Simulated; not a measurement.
# HfLi2F6I2O2Cl2, r2SCAN: a self-consistent calculation at fixed positions

Program: an electronic-structure code (development build), plane waves with its own PAW datasets. The cell is a stack of two films. It was generated, and needn't be a real material.

## Input

Lengths are in Å, energies in eV and positions fractional. Keys for the starting density, mixing and convergence are left out.

```yaml
crystal:
  lattice:
    - [4.376909, 0.004836, 0.136694]
    - [-0.00927, -8.516965, -0.09005]
    - [0.204191, 0.070171, 6.514481]
  atoms:
    - { symbol: Hf, position: [0.322434, 0.488898, 0.222122] }
    - { symbol: Li, position: [0.793112, 0.133615, 0.220144] }
    - { symbol: Li, position: [0.80791, 0.820131, 0.203594] }
    - { symbol: F, position: [0.597296, 0.293384, 0.358165] }
    - { symbol: F, position: [0.540257, 0.645851, 0.355711] }
    - { symbol: F, position: [0.583203, 0.978578, 0.360346] }
    - { symbol: F, position: [0.03798, 0.96959, 0.070164] }
    - { symbol: F, position: [0.058388, 0.314764, 0.054923] }
    - { symbol: F, position: [0.077858, 0.656604, 0.095383] }
    - { symbol: I, position: [0.827452, 0.138954, 0.613835] }
    - { symbol: I, position: [0.330257, 0.908512, 0.852008] }
    - { symbol: O, position: [0.844574, 0.994617, 0.875666] }
    - { symbol: O, position: [0.342646, 0.049018, 0.592396] }
    - { symbol: Cl, position: [0.851428, 0.366304, 0.832379] }
    - { symbol: Cl, position: [0.276996, 0.681429, 0.595365] }
kpoints:
  mp_grid: { grid: [4, 2, 3], shift: [0.0, 0.0, 0.0] }
magnetization:
  spin_polarized: false
scf:
  occupations: { method: fermi_dirac }
  lower_state_search: "off"
hamiltonian:
  pseudopotentials: { kind: paw }
  xc: r2scan
basis:
  ecutwfc: 500
```

## Result

- Free energy: -39350.4760 eV per cell, -2623.3651 eV per atom (its zero depends on the PAW datasets)
- Energy extrapolated to zero smearing: -39350.3876 eV per cell
- Valence electrons: 134
- k-points at the start of the run: 14
- Spin: not polarised

Electrons near each atom are the smooth valence density's integral over a sphere (radii in Å: Hf 1.40, Li 1.40, F 0.96, I 1.40, O 0.95, Cl 1.28). The spheres may overlap, only waves up to 11 Å⁻¹ are summed, and the values aren't ionic charges.

| Atom | Electrons |
|---|---|
| Hf 1 | 24.04 |
| Li 2 | 3.86 |
| Li 3 | 3.61 |
| F 4 | 6.74 |
| F 5 | 6.87 |
| F 6 | 6.76 |
| F 7 | 6.93 |
| F 8 | 6.81 |
| F 9 | 6.76 |
| I 10 | 15.05 |
| I 11 | 15.26 |
| O 12 | 5.66 |
| O 13 | 5.57 |
| Cl 14 | 6.42 |
| Cl 15 | 6.33 |

Long-wave Fourier components of the smooth valence density, as its integral over the cell times exp(-iG·r), in electrons:

| h k l | d, Å | Re | Im |
|---|---|---|---|
| 0 1 0 | 8.515 | 7.23 | -4.77 |
| 0 0 1 | 6.504 | 5.24 | -14.8 |
| 0 1 -1 | 5.223 | -6.27 | -27.8 |
| 0 1 1 | 5.117 | -1.04 | 43.4 |
| 1 0 0 | 4.370 | -5.04 | -13.7 |
| 0 2 0 | 4.258 | 25.4 | -0.14 |
| 1 -1 0 | 3.890 | -13.4 | 28.1 |
| 1 1 0 | 3.886 | 27.1 | 11.2 |
| 1 0 1 | 3.737 | 12.2 | -1.29 |
| 0 2 -1 | 3.598 | 9.95 | 34.7 |
| 0 2 1 | 3.528 | 8.03 | 14.2 |
| 1 0 -1 | 3.527 | 31.3 | -27.8 |
| 1 -1 1 | 3.439 | 19.6 | -25.8 |
| 1 1 1 | 3.406 | 25.8 | -0.81 |

This state isn't known to be the ground state.
